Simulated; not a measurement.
# O7BaHg2B2Sb, PBE: a self-consistent calculation at fixed positions

Program: an electronic-structure code (development build), plane waves with its own PAW datasets. The cell is a crystal's, with a point defect. It was generated, and needn't be a real material.

## Input

Lengths are in Å, energies in eV and positions fractional. Keys for the starting density, mixing and convergence are left out.

```yaml
crystal:
  lattice:
    - [2.786668, 4.686798, 0.118052]
    - [-2.822558, 4.707519, 0.087945]
    - [0.060946, -2.937933, 9.017737]
  atoms:
    - { symbol: O, position: [0.562947, 0.475949, 0.513368] }
    - { symbol: O, position: [0.323786, 0.941286, 0.792973] }
    - { symbol: O, position: [0.544328, 0.275807, 0.780229] }
    - { symbol: O, position: [0.976798, 0.484018, 0.790547] }
    - { symbol: O, position: [0.476166, 0.02358, 0.198259] }
    - { symbol: O, position: [0.058506, 0.652437, 0.187994] }
    - { symbol: O, position: [0.694878, 0.498901, 0.236629] }
    - { symbol: Ba, position: [0.008222, 0.001109, 0.985349] }
    - { symbol: Hg, position: [0.591676, 0.521589, 0.696113] }
    - { symbol: Hg, position: [0.415685, 0.388725, 0.287685] }
    - { symbol: B, position: [0.740298, 0.733004, 0.207896] }
    - { symbol: B, position: [0.241793, 0.2698, 0.803737] }
    - { symbol: Sb, position: [0.061126, 0.300869, 0.51036] }
kpoints:
  mp_grid: { grid: [4, 4, 2], shift: [0.0, 0.0, 0.5] }
magnetization:
  spin_polarized: false
scf:
  occupations: { method: fermi_dirac }
  lower_state_search: "off"
hamiltonian:
  pseudopotentials: { kind: paw }
  xc: pbe
basis:
  ecutwfc: 420
```

## Result

- Free energy: -44334.6976 eV per cell, -3410.3614 eV per atom (its zero depends on the PAW datasets)
- Energy extrapolated to zero smearing: -44334.6222 eV per cell
- Valence electrons: 113
- k-points at the start of the run: 16
- Spin: not polarised

Electrons near each atom are the smooth valence density's integral over a sphere (radii in Å: O 0.95, Ba 1.40, Hg 1.40, B 1.15, Sb 1.40). The spheres may overlap, only waves up to 11 Å⁻¹ are summed, and the values aren't ionic charges.

| Atom | Electrons |
|---|---|
| O 1 | 5.92 |
| O 2 | 5.64 |
| O 3 | 5.71 |
| O 4 | 5.87 |
| O 5 | 5.78 |
| O 6 | 5.68 |
| O 7 | 5.70 |
| Ba 8 | 7.30 |
| Hg 9 | 19.99 |
| Hg 10 | 19.21 |
| B 11 | 3.43 |
| B 12 | 3.77 |
| Sb 13 | 12.71 |

Long-wave Fourier components of the smooth valence density, as its integral over the cell times exp(-iG·r), in electrons:

| h k l | d, Å | Re | Im |
|---|---|---|---|
| 0 0 1 | 9.080 | -11.5 | 1.81 |
| 0 1 0 | 4.768 | -36.0 | -20.3 |
| 1 0 0 | 4.751 | -20.1 | -2.29 |
| 1 1 -1 | 4.593 | -27.6 | 2.29 |
| 0 0 2 | 4.540 | -35.1 | -4.34 |
| 0 1 -1 | 4.535 | 23.1 | 14.8 |
| 1 1 0 | 4.498 | 9.14 | -7.40 |
| 1 0 -1 | 4.482 | 14.9 | -2.26 |
| 1 0 1 | 3.982 | -0.03 | 0.92 |
| 0 1 1 | 3.965 | 20.4 | 11.9 |
| 1 1 -2 | 3.789 | 7.90 | -9.43 |
| 1 1 1 | 3.635 | 21.2 | 16.1 |
| 0 1 -2 | 3.592 | 12.1 | -7.84 |
| 1 0 -2 | 3.546 | 23.2 | -4.31 |

This state isn't known to be the ground state.
